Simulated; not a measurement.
# Nb4P4S4, r2SCAN: a self-consistent calculation at fixed positions

Program: an electronic-structure code (development build), plane waves with its own PAW datasets. The cell is strained, with displaced atoms. It was generated, and needn't be a real material.

## Input

Lengths are in Å, energies in eV and positions fractional. Keys for the starting density, mixing and convergence are left out.

```yaml
crystal:
  lattice:
    - [3.476725, -0.000139, 4.751195]
    - [3.472077, 0.008995, -4.747814]
    - [1.743689, 5.991248, -2.379648]
  atoms:
    - { symbol: Nb, position: [0.760531, 0.112134, 0.25273] }
    - { symbol: Nb, position: [0.252724, 0.619073, 0.249817] }
    - { symbol: Nb, position: [0.749591, 0.381293, 0.750358] }
    - { symbol: Nb, position: [0.250388, 0.880484, 0.749923] }
    - { symbol: P, position: [0.377503, 0.14176, 0.003219] }
    - { symbol: P, position: [0.861754, 0.640012, 0.994803] }
    - { symbol: P, position: [0.11932, 0.368955, 0.988864] }
    - { symbol: P, position: [0.623457, 0.869972, 0.985837] }
    - { symbol: S, position: [0.504504, 0.280685, 0.426828] }
    - { symbol: S, position: [0.998704, 0.78941, 0.427154] }
    - { symbol: S, position: [0.000572, 0.204947, 0.570067] }
    - { symbol: S, position: [0.510569, 0.705657, 0.571896] }
kpoints:
  mp_grid: { grid: [3, 4, 3], shift: [0.5, 0.5, 0.5] }
magnetization:
  spin_polarized: false
scf:
  occupations: { method: fermi_dirac }
  lower_state_search: "off"
hamiltonian:
  pseudopotentials: { kind: paw }
  xc: r2scan
basis:
  ecutwfc: 500
```

## Result

- Free energy: -24925.8480 eV per cell, -2077.1540 eV per atom (its zero depends on the PAW datasets)
- Energy extrapolated to zero smearing: -24925.7488 eV per cell
- Valence electrons: 96
- k-points at the start of the run: 18
- Spin: not polarised

Electrons near each atom are the smooth valence density's integral over a sphere (radii in Å: Nb 1.40, P 1.39, S 1.32). The spheres may overlap, only waves up to 11 Å⁻¹ are summed, and the values aren't ionic charges.

| Atom | Electrons |
|---|---|
| Nb 1 | 11.40 |
| Nb 2 | 11.30 |
| Nb 3 | 11.44 |
| Nb 4 | 11.38 |
| P 5 | 4.82 |
| P 6 | 4.85 |
| P 7 | 4.90 |
| P 8 | 4.94 |
| S 9 | 5.47 |
| S 10 | 5.51 |
| S 11 | 5.49 |
| S 12 | 5.50 |

Long-wave Fourier components of the smooth valence density, as the integral over the cell of the density times exp(-iG·r), in electrons:

| h k l | d, Å | Re | Im |
|---|---|---|---|
| 0 0 1 | 5.987 | -2.26 | 0.56 |
| 1 0 0 | 5.611 | 0.27 | 0.78 |
| 0 1 1 | 5.083 | -0.39 | -0.40 |
| 0 1 0 | 5.071 | 0.51 | 0.26 |
| 1 -1 -1 | 4.418 | -23.7 | 0.62 |
| 1 -1 0 | 4.412 | -19.4 | 0.59 |
| 1 0 1 | 4.096 | -0.40 | -0.69 |
| 1 0 -1 | 4.092 | 0.03 | 0.21 |
| 1 1 1 | 3.339 | 15.8 | -0.61 |
| 1 1 0 | 3.334 | 14.9 | -0.17 |
| 0 1 2 | 3.256 | -0.01 | -0.14 |
| 0 1 -1 | 3.246 | -0.33 | 0.48 |
| 1 -1 -2 | 3.058 | 12.4 | 0.04 |
| 1 -1 1 | 3.053 | 13.6 | -0.42 |

This state isn't known to be the ground state.
